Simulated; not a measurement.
# PdRb2Cl6ZrSe2, r2SCAN: a self-consistent calculation at fixed positions

Program: an electronic-structure code (development build), plane waves with its own PAW datasets. The cell is a stack of two films. It was generated, and needn't be a real material.

## Input

Lengths are in Å, energies in eV and positions fractional. Keys for the starting density, mixing and convergence are left out.

```yaml
crystal:
  lattice:
    - [7.074628, 0.021392, 0.221853]
    - [3.265434, 5.651875, 0.148339]
    - [0.267649, 0.06682, 8.129667]
  atoms:
    - { symbol: Pd, position: [0.091407, 0.343813, 0.364549] }
    - { symbol: Rb, position: [0.427801, 0.687688, 0.548289] }
    - { symbol: Rb, position: [0.756318, 0.01187, 0.168443] }
    - { symbol: Cl, position: [0.922826, 0.667562, 0.548007] }
    - { symbol: Cl, position: [0.404212, 0.201552, 0.540306] }
    - { symbol: Cl, position: [0.278864, 0.013743, 0.208345] }
    - { symbol: Cl, position: [0.736385, 0.545046, 0.196086] }
    - { symbol: Cl, position: [0.241747, 0.513171, 0.19677] }
    - { symbol: Cl, position: [0.920209, 0.18294, 0.539494] }
    - { symbol: Zr, position: [0.196537, 0.833831, 0.884885] }
    - { symbol: Se, position: [0.446805, 0.037917, 0.818253] }
    - { symbol: Se, position: [0.967626, 0.609738, 0.929725] }
kpoints:
  mp_grid: { grid: [3, 3, 3], shift: [0.5, 0.5, 0.0] }
magnetization:
  spin_polarized: false
scf:
  occupations: { method: gaussian, width: 0.2081 }
  lower_state_search: "off"
hamiltonian:
  pseudopotentials: { kind: paw }
  xc: r2scan
basis:
  ecutwfc: 500
```

## Result

- Free energy: -35202.3064 eV per cell, -2933.5255 eV per atom (its zero depends on the PAW datasets)
- Energy extrapolated to zero smearing: -35202.2150 eV per cell
- Valence electrons: 122
- k-points at the start of the run: 14
- Spin: not polarised

Electrons near each atom are the smooth valence density's integral over a sphere (radii in Å: Pd 1.40, Rb 1.40, Cl 1.28, Zr 1.40, Se 1.40). The spheres may overlap, only waves up to 11 Å⁻¹ are summed, and the values aren't ionic charges.

| Atom | Electrons |
|---|---|
| Pd 1 | 17.47 |
| Rb 2 | 7.48 |
| Rb 3 | 7.49 |
| Cl 4 | 6.20 |
| Cl 5 | 6.21 |
| Cl 6 | 6.27 |
| Cl 7 | 6.21 |
| Cl 8 | 6.29 |
| Cl 9 | 6.22 |
| Zr 10 | 9.74 |
| Se 11 | 14.88 |
| Se 12 | 14.85 |

Long-wave Fourier components of the smooth valence density, as its integral over the cell times exp(-iG·r), in electrons:

| h k l | d, Å | Re | Im |
|---|---|---|---|
| 0 0 1 | 8.117 | 0.38 | -3.26 |
| 1 0 0 | 6.110 | 15.4 | -18.9 |
| 1 1 0 | 5.863 | -33.7 | -2.75 |
| 0 1 0 | 5.641 | -1.34 | 2.48 |
| 1 0 1 | 4.997 | 3.80 | -10.6 |
| 1 1 1 | 4.900 | -5.86 | 10.8 |
| 1 0 -1 | 4.774 | -1.93 | 15.0 |
| 0 1 1 | 4.668 | -7.76 | 35.0 |
| 1 1 -1 | 4.618 | 2.01 | 10.9 |
| 0 1 -1 | 4.598 | 21.0 | 4.75 |
| 0 0 2 | 4.058 | 1.23 | 17.1 |
| 2 1 0 | 3.528 | -13.2 | 7.05 |
| 1 0 2 | 3.457 | 30.2 | 18.7 |
| 1 1 2 | 3.439 | 9.04 | -16.5 |

This state isn't known to be the ground state.
